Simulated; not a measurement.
# Mg4Cl2, a composed functional: a self-consistent calculation at fixed positions

Program: an electronic-structure code (development build), plane waves with its own PAW datasets. The cell is a known structure type with other elements put in, at an estimated volume. It was generated, and needn't be a real material.

## Input

Lengths are in Å, energies in eV and positions fractional. Keys for the starting density, mixing and convergence are left out.

```yaml
crystal:
  lattice:
    - [-2.313219, 3.72772, 3.80169]
    - [4.626438, 0.0, 0.0]
    - [2.313219, 3.72772, -3.80169]
  atoms:
    - { symbol: Mg, position: [0.21, 0.159, 0.892] }
    - { symbol: Mg, position: [0.608, 0.159, 0.29] }
    - { symbol: Mg, position: [0.79, 0.841, 0.108] }
    - { symbol: Mg, position: [0.392, 0.841, 0.71] }
    - { symbol: Cl, position: [0.797, 0.547, 0.703] }
    - { symbol: Cl, position: [0.203, 0.453, 0.297] }
kpoints:
  mp_grid: { grid: [4, 5, 4], shift: [0.5, 0.5, 0.5] }
magnetization:
  spin_polarized: false
scf:
  occupations: { method: fermi_dirac }
  lower_state_search: "off"
hamiltonian:
  pseudopotentials: { kind: paw }
  xc: { exchange: r2scan, correlation: pbe }
basis:
  ecutwfc: 500
```

## Result

- Free energy: -9871.9172 eV per cell, -1645.3195 eV per atom (its zero depends on the PAW datasets)
- Energy extrapolated to zero smearing: -9871.8914 eV per cell
- Valence electrons: 54
- k-points at the start of the run: 26
- Spin: not polarised

Electrons near each atom are the smooth valence density's integral over a sphere (radii in Å: Mg 1.40, Cl 1.28). The spheres may overlap, only waves up to 11 Å⁻¹ are summed, and the values aren't ionic charges.

| Atom | Electrons |
|---|---|
| Mg 1 | 8.94 |
| Mg 2 | 8.94 |
| Mg 3 | 8.94 |
| Mg 4 | 8.94 |
| Cl 5 | 6.21 |
| Cl 6 | 6.21 |

Long-wave Fourier components of the smooth valence density, as its integral over the cell times exp(-iG·r), in electrons:

| h k l | d, Å | Re | Im |
|---|---|---|---|
| 0 0 1 | 5.323 | 5.89 | 0.00 |
| 1 0 0 | 5.323 | -5.89 | 0.00 |
| 0 1 0 | 3.952 | 7.93 | 0.00 |
| 1 -1 -1 | 3.952 | 7.93 | 0.00 |
| 1 0 -1 | 3.802 | -5.20 | 0.00 |
| 1 0 1 | 3.728 | 15.6 | 0.00 |
| 0 1 -1 | 2.733 | 11.2 | 0.00 |
| 1 1 0 | 2.733 | -11.2 | 0.00 |
| 1 -1 -2 | 2.733 | 11.2 | 0.00 |
| 2 -1 -1 | 2.733 | -11.2 | 0.00 |
| 0 1 2 | 2.712 | 17.6 | 0.00 |
| 1 1 1 | 2.712 | 17.6 | 0.00 |
| 1 -1 1 | 2.712 | 17.6 | 0.00 |
| 2 -1 0 | 2.712 | 17.6 | 0.00 |

This state isn't known to be the ground state.
